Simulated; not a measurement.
# Na2In2Au2, LDA with spin-orbit coupling: a self-consistent calculation at fixed positions

Program: an electronic-structure code (development build), plane waves with its own PAW datasets. The cell is a known structure type with other elements put in, at an estimated volume. It was generated, and needn't be a real material.

## Input

Lengths are in Å, energies in eV and positions fractional. Keys for the starting density, mixing and convergence are left out.

```yaml
crystal:
  lattice:
    - [-2.317291, 3.792978, 3.946521]
    - [4.634582, 0.0, 0.0]
    - [2.317291, 3.792978, -3.946521]
  atoms:
    - { symbol: Na, position: [0.5913, 0.5913, 0.4087] }
    - { symbol: Na, position: [0.2201, 0.7201, 0.7799] }
    - { symbol: In, position: [0.64643, 0.32323, 0.99997] }
    - { symbol: In, position: [3.0e-05, 0.32323, 0.35357] }
    - { symbol: Au, position: [0.2028, 0.0, 0.2028] }
    - { symbol: Au, position: [0.7972, 0.0, 0.7972] }
kpoints:
  mp_grid: { grid: [4, 5, 4], shift: [0.0, 0.0, 0.0] }
magnetization:
  noncollinear: true
  spin_orbit: true
scf:
  occupations: { method: fermi_dirac }
hamiltonian:
  pseudopotentials: { kind: paw_fr }
  xc: lda
basis:
  ecutwfc: 420
```

## Result

- Free energy: -39654.6679 eV per cell, -6609.1113 eV per atom (its zero depends on the PAW datasets)
- Energy extrapolated to zero smearing: -39654.6276 eV per cell
- Valence electrons: 82
- k-points at the start of the run: 27
- Spin: spinor wavefunctions, with every site's spin moment under 0.01 μB

Electrons near each atom are the smooth valence density's integral over a sphere (radii in Å: Na 1.40, In 1.40, Au 1.40). The spheres may overlap, only waves up to 11 Å⁻¹ are summed, and the values aren't ionic charges.

| Atom | Electrons |
|---|---|
| Na 1 | 8.29 |
| Na 2 | 8.27 |
| In 3 | 11.62 |
| In 4 | 11.62 |
| Au 5 | 17.86 |
| Au 6 | 17.86 |

Long-wave Fourier components of the smooth valence density, as its integral over the cell times exp(-iG·r), in electrons:

| h k l | d, Å | Re | Im |
|---|---|---|---|
| 0 0 1 | 5.469 | 8.55 | -5.06 |
| 1 0 0 | 5.469 | 8.55 | 5.06 |
| 0 1 0 | 3.997 | 12.9 | -5.45 |
| 1 -1 -1 | 3.997 | 12.9 | -5.45 |
| 0 1 1 | 3.955 | 0.06 | 0.00 |
| 1 -1 0 | 3.955 | 0.06 | 0.00 |
| 1 0 -1 | 3.946 | 13.5 | 5.29 |
| 1 0 1 | 3.793 | -19.5 | 0.00 |
| 0 1 -1 | 2.794 | 18.8 | -8.50 |
| 1 -1 -2 | 2.794 | 18.8 | -8.50 |
| 2 -1 -1 | 2.794 | 18.8 | -8.50 |
| 1 1 0 | 2.794 | 18.8 | -8.50 |
| 0 1 2 | 2.751 | -20.7 | -17.3 |
| 1 1 1 | 2.751 | -20.6 | 17.2 |

This state isn't known to be the ground state.
